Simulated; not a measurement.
# V2C2O10, a composed functional: a self-consistent calculation at fixed positions

Program: an electronic-structure code (development build), plane waves with its own PAW datasets. The cell is a known structure type with other elements put in, at an estimated volume. It was generated, and needn't be a real material.

## Input

Lengths are in Å, energies in eV and positions fractional. Keys for the starting density, mixing and convergence are left out.

```yaml
crystal:
  lattice:
    - [6.05258458, 0.0, 0.0]
    - [0.0, 6.05258458, 0.0]
    - [0.0, 0.0, 3.88865266]
  atoms:
    - { symbol: V, position: [0.25, 0.25, 0.7828] }
    - { symbol: V, position: [0.75, 0.75, 0.2172] }
    - { symbol: C, position: [0.25, 0.75, 0.5] }
    - { symbol: C, position: [0.75, 0.25, 0.5] }
    - { symbol: O, position: [0.25, 0.25, 0.2172] }
    - { symbol: O, position: [0.75, 0.75, 0.7828] }
    - { symbol: O, position: [0.7737, 0.4462, 0.2902] }
    - { symbol: O, position: [0.0538, 0.7737, 0.2902] }
    - { symbol: O, position: [0.7263, 0.0538, 0.2902] }
    - { symbol: O, position: [0.4462, 0.7263, 0.2902] }
    - { symbol: O, position: [0.2263, 0.5538, 0.7098] }
    - { symbol: O, position: [0.9462, 0.2263, 0.7098] }
    - { symbol: O, position: [0.2737, 0.9462, 0.7098] }
    - { symbol: O, position: [0.5538, 0.2737, 0.7098] }
kpoints:
  mp_grid: { grid: [3, 3, 5], shift: [0.5, 0.5, 0.5] }
magnetization:
  spin_polarized: false
scf:
  occupations: { method: fermi_dirac }
  lower_state_search: "off"
hamiltonian:
  pseudopotentials: { kind: paw }
  xc:
    exchange: { pbe: { weight: 1.0, kappa: 0.585, mu: 0.2056 } }
    correlation: pbesol
total_charge: -2
basis:
  ecutwfc: 420
```

## Result

- Free energy: -11968.1614 eV per cell, -854.8687 eV per atom (its zero depends on the PAW datasets)
- Energy extrapolated to zero smearing: -11968.1608 eV per cell
- Valence electrons: 96
- k-points at the start of the run: 9
- Spin: not polarised

Electrons near each atom are the smooth valence density's integral over a sphere (radii in Å: V 1.40, C 1.06, O 0.95). The spheres may overlap, only waves up to 11 Å⁻¹ are summed, and the values aren't ionic charges.

| Atom | Electrons |
|---|---|
| V 1 | 14.09 |
| V 2 | 14.09 |
| C 3 | 4.94 |
| C 4 | 4.94 |
| O 5 | 5.70 |
| O 6 | 5.70 |
| O 7 | 5.84 |
| O 8 | 5.84 |
| O 9 | 5.84 |
| O 10 | 5.84 |
| O 11 | 5.84 |
| O 12 | 5.84 |
| O 13 | 5.84 |
| O 14 | 5.84 |

Long-wave Fourier components of the smooth valence density, as its integral over the cell times exp(-iG·r), in electrons:

| h k l | d, Å | Re | Im |
|---|---|---|---|
| 1 1 0 | 4.280 | -11.2 | 0.00 |
| 1 -1 0 | 4.280 | 11.2 | 0.00 |
| 0 0 1 | 3.889 | -8.95 | 0.00 |
| 0 1 1 | 3.272 | 19.6 | 0.00 |
| 0 1 -1 | 3.272 | -19.6 | 0.00 |
| 1 0 1 | 3.272 | 19.6 | 0.00 |
| 1 0 -1 | 3.272 | -19.6 | 0.00 |
| 0 2 0 | 3.026 | -32.2 | 0.00 |
| 2 0 0 | 3.026 | -32.2 | 0.00 |
| 1 1 1 | 2.878 | -11.5 | 0.00 |
| 1 1 -1 | 2.878 | -11.5 | 0.00 |
| 1 -1 1 | 2.878 | 11.5 | 0.00 |
| 1 -1 -1 | 2.878 | 11.5 | 0.00 |
| 0 2 1 | 2.388 | -0.95 | 0.00 |

This state isn't known to be the ground state.
